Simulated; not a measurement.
# Ba2As, PBE with spin-orbit coupling: a self-consistent calculation at fixed positions

Program: an electronic-structure code (development build), plane waves with its own PAW datasets. The cell is a known structure type with other elements put in, at an estimated volume. It was generated, and needn't be a real material.

## Input

Lengths are in Å, energies in eV and positions fractional. Keys for the starting density, mixing and convergence are left out.

```yaml
crystal:
  lattice:
    - [0.0, 4.169028, 0.0]
    - [4.169028, 0.0, 0.0]
    - [2.084514, 2.084514, -7.538992]
  atoms:
    - { symbol: Ba, position: [0.37, 0.37, 0.26] }
    - { symbol: Ba, position: [0.63, 0.63, 0.74] }
    - { symbol: As, position: [0.0, 0.0, 0.0] }
kpoints:
  mp_grid: { grid: [5, 5, 3], shift: [0.5, 0.5, 0.0] }
magnetization:
  noncollinear: true
  spin_orbit: true
scf:
  occupations: { method: methfessel_paxton, width: 0.0136 }
hamiltonian:
  pseudopotentials: { kind: paw_fr }
  xc: pbe
basis:
  ecutwfc: 420
```

## Result

- Free energy: -16766.9059 eV per cell, -5588.9686 eV per atom (its zero depends on the PAW datasets)
- Energy extrapolated to zero smearing: -16766.9059 eV per cell
- Valence electrons: 35
- k-points at the start of the run: 24
- Spin: spinor wavefunctions, with every site's spin moment under 0.01 μB

Electrons near each atom are the smooth valence density's integral over a sphere (radii in Å: Ba 1.40, As 1.40). The spheres may overlap, only waves up to 11 Å⁻¹ are summed, and the values aren't ionic charges.

| Atom | Electrons |
|---|---|
| Ba 1 | 7.33 |
| Ba 2 | 7.33 |
| As 3 | 13.89 |

Long-wave Fourier components of the smooth valence density, as its integral over the cell times exp(-iG·r), in electrons:

| h k l | d, Å | Re | Im |
|---|---|---|---|
| 0 0 1 | 7.539 | 13.2 | 0.00 |
| 0 1 0 | 4.018 | 4.87 | 0.00 |
| 0 1 1 | 4.018 | 4.87 | 0.00 |
| 1 0 0 | 4.018 | 4.87 | 0.00 |
| 1 0 1 | 4.018 | 4.87 | 0.00 |
| 0 0 2 | 3.769 | 2.07 | 0.00 |
| 0 1 2 | 3.209 | 16.4 | 0.00 |
| 0 1 -1 | 3.209 | 16.4 | 0.00 |
| 1 0 2 | 3.209 | 16.4 | 0.00 |
| 1 0 -1 | 3.209 | 16.4 | 0.00 |
| 1 1 1 | 2.948 | 16.6 | 0.00 |
| 1 -1 0 | 2.948 | 16.6 | 0.00 |
| 1 1 0 | 2.745 | 8.92 | 0.00 |
| 1 1 2 | 2.745 | 8.92 | 0.00 |

This state isn't known to be the ground state.
